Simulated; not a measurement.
# Fe9Mn3, a composed functional: a self-consistent calculation at fixed positions

Program: an electronic-structure code (development build), plane waves with its own PAW datasets. The cell is a known structure type with other elements put in, at an estimated volume. It was generated, and needn't be a real material.

## Input

Lengths are in Å, energies in eV and positions fractional. Keys for the starting density, mixing and convergence are left out.

```yaml
crystal:
  lattice:
    - [4.70501, 0.0, 0.0]
    - [-2.352505, 4.074658, 0.0]
    - [-2.352505, 1.358219, 7.494869]
  atoms:
    - { symbol: Fe, position: [0.6659, 0.3341, 0.9977] }
    - { symbol: Fe, position: [0.3341, 0.6659, 0.0023] }
    - { symbol: Fe, position: [0.5837, 0.4163, 0.2442] }
    - { symbol: Fe, position: [0.5837, 0.9232, 0.2442] }
    - { symbol: Fe, position: [0.0768, 0.4163, 0.2442] }
    - { symbol: Fe, position: [0.4163, 0.5837, 0.7558] }
    - { symbol: Fe, position: [0.9232, 0.5837, 0.7558] }
    - { symbol: Fe, position: [0.4163, 0.0768, 0.7558] }
    - { symbol: Mn, position: [0.1414, 0.8586, 0.4242] }
    - { symbol: Mn, position: [0.8586, 0.1414, 0.5758] }
    - { symbol: Fe, position: [0.5, 0.5, 0.5] }
    - { symbol: Mn, position: [0.0, 0.0, 0.0] }
kpoints:
  mp_grid: { grid: [5, 5, 3], shift: [0.0, 0.0, 0.5] }
magnetization:
  spin_polarized: false
scf:
  occupations: { method: fermi_dirac, width: 0.1093 }
  lower_state_search: "off"
hamiltonian:
  pseudopotentials: { kind: paw }
  xc: { exchange: { b88: 0.12, rpbe: 0.88 }, correlation: pbesol }
basis:
  ecutwfc: 420
```

## Result

- Free energy: -52129.1353 eV per cell, -4344.0946 eV per atom (its zero depends on the PAW datasets)
- Energy extrapolated to zero smearing: -52128.5491 eV per cell
- Valence electrons: 189
- k-points at the start of the run: 24
- Spin: not polarised

Electrons near each atom are the smooth valence density's integral over a sphere (radii in Å: Fe 1.40, Mn 1.40). The spheres may overlap, only waves up to 11 Å⁻¹ are summed, and the values aren't ionic charges.

| Atom | Electrons |
|---|---|
| Fe 1 | 16.46 |
| Fe 2 | 16.46 |
| Fe 3 | 16.32 |
| Fe 4 | 16.32 |
| Fe 5 | 16.32 |
| Fe 6 | 16.32 |
| Fe 7 | 16.32 |
| Fe 8 | 16.32 |
| Mn 9 | 14.33 |
| Mn 10 | 14.33 |
| Fe 11 | 16.12 |
| Mn 12 | 14.24 |

Long-wave Fourier components of the smooth valence density, as its integral over the cell times exp(-iG·r), in electrons:

| h k l | d, Å | Re | Im |
|---|---|---|---|
| 0 0 1 | 7.495 | 7.43 | 0.00 |
| 0 1 0 | 4.009 | -21.2 | 0.00 |
| 1 0 0 | 4.009 | -21.2 | 0.00 |
| 1 -1 -1 | 4.009 | -21.2 | 0.00 |
| 0 1 1 | 3.831 | -7.52 | 0.00 |
| 1 0 -1 | 3.831 | -7.52 | 0.00 |
| 1 -1 0 | 3.831 | -7.52 | 0.00 |
| 0 0 2 | 3.747 | -12.9 | 0.00 |
| 0 1 -1 | 3.299 | 2.70 | 0.00 |
| 1 0 1 | 3.299 | 2.70 | 0.00 |
| 1 -1 -2 | 3.299 | 2.70 | 0.00 |
| 0 1 2 | 3.019 | 0.79 | 0.00 |
| 1 -1 1 | 3.019 | 0.79 | 0.00 |
| 1 0 -2 | 3.019 | 0.79 | 0.00 |

This state isn't known to be the ground state.
